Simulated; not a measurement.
# Tl6As2S6Se, r2SCAN: a self-consistent calculation at fixed positions

Program: an electronic-structure code (development build), plane waves with its own PAW datasets. The cell is a crystal's, with a point defect. It was generated, and needn't be a real material.

## Input

Lengths are in Å, energies in eV and positions fractional. Keys for the starting density, mixing and convergence are left out.

```yaml
crystal:
  lattice:
    - [5.997395, 0.001917, 0.014846]
    - [1.093558, 9.386956, 5.362485]
    - [-1.627484, -2.181148, 5.363951]
  atoms:
    - { symbol: Tl, position: [0.504674, 0.499657, 0.116121] }
    - { symbol: Tl, position: [0.002305, 0.997478, 0.603818] }
    - { symbol: Tl, position: [0.111225, 0.495764, 0.49414] }
    - { symbol: Tl, position: [0.612034, 0.001228, 0.99339] }
    - { symbol: Tl, position: [0.690449, 0.298386, 0.693172] }
    - { symbol: Tl, position: [0.195393, 0.798744, 0.190745] }
    - { symbol: As, position: [0.203833, 0.228496, 0.224597] }
    - { symbol: As, position: [0.717554, 0.717483, 0.717199] }
    - { symbol: S, position: [0.212338, 0.212989, 0.847984] }
    - { symbol: S, position: [0.71688, 0.71684, 0.352222] }
    - { symbol: S, position: [0.856638, 0.21383, 0.222924] }
    - { symbol: S, position: [0.343525, 0.714753, 0.716768] }
    - { symbol: S, position: [0.395688, 0.029726, 0.405685] }
    - { symbol: S, position: [0.903246, 0.530067, 0.901872] }
    - { symbol: Se, position: [0.067134, 0.376962, 0.903284] }
kpoints:
  mp_grid: { grid: [3, 2, 3], shift: [0.0, 0.5, 0.5] }
magnetization:
  spin_polarized: false
scf:
  occupations: { method: fermi_dirac, width: 0.0782 }
  lower_state_search: "off"
hamiltonian:
  pseudopotentials: { kind: paw }
  xc: r2scan
basis:
  ecutwfc: 500
```

## Result

- Free energy: -89390.5351 eV per cell, -5959.3690 eV per atom (its zero depends on the PAW datasets)
- Energy extrapolated to zero smearing: -89390.5184 eV per cell
- Valence electrons: 160
- k-points at the start of the run: 9
- Spin: not polarised

Electrons near each atom are the smooth valence density's integral over a sphere (radii in Å: Tl 1.40, As 1.40, S 1.32, Se 1.40). The spheres may overlap, only waves up to 11 Å⁻¹ are summed, and the values aren't ionic charges.

| Atom | Electrons |
|---|---|
| Tl 1 | 11.20 |
| Tl 2 | 11.18 |
| Tl 3 | 11.24 |
| Tl 4 | 11.17 |
| Tl 5 | 11.30 |
| Tl 6 | 11.17 |
| As 7 | 14.50 |
| As 8 | 14.26 |
| S 9 | 5.74 |
| S 10 | 5.35 |
| S 11 | 5.46 |
| S 12 | 5.30 |
| S 13 | 5.26 |
| S 14 | 6.12 |
| Se 15 | 16.54 |

Long-wave Fourier components of the smooth valence density, as its integral over the cell times exp(-iG·r), in electrons:

| h k l | d, Å | Re | Im |
|---|---|---|---|
| 0 1 0 | 10.714 | -11.8 | -11.1 |
| 0 0 1 | 5.743 | 10.2 | 7.50 |
| 1 0 0 | 5.725 | 14.2 | -5.85 |
| 0 1 1 | 5.366 | -10.1 | -18.4 |
| 1 1 0 | 5.357 | -19.6 | -12.7 |
| 0 2 0 | 5.357 | -7.66 | 6.54 |
| 0 1 -1 | 4.803 | -2.40 | -3.62 |
| 1 -1 0 | 4.789 | 6.10 | 14.7 |
| 1 0 -1 | 4.783 | 18.5 | -8.93 |
| 1 1 -1 | 4.371 | -11.2 | 4.08 |
| 1 -1 -1 | 4.364 | -0.54 | 13.6 |
| 0 2 1 | 4.205 | -5.58 | 10.6 |
| 1 2 0 | 4.204 | 6.32 | 12.4 |
| 0 2 -1 | 3.681 | 5.88 | 9.45 |

This state isn't known to be the ground state.
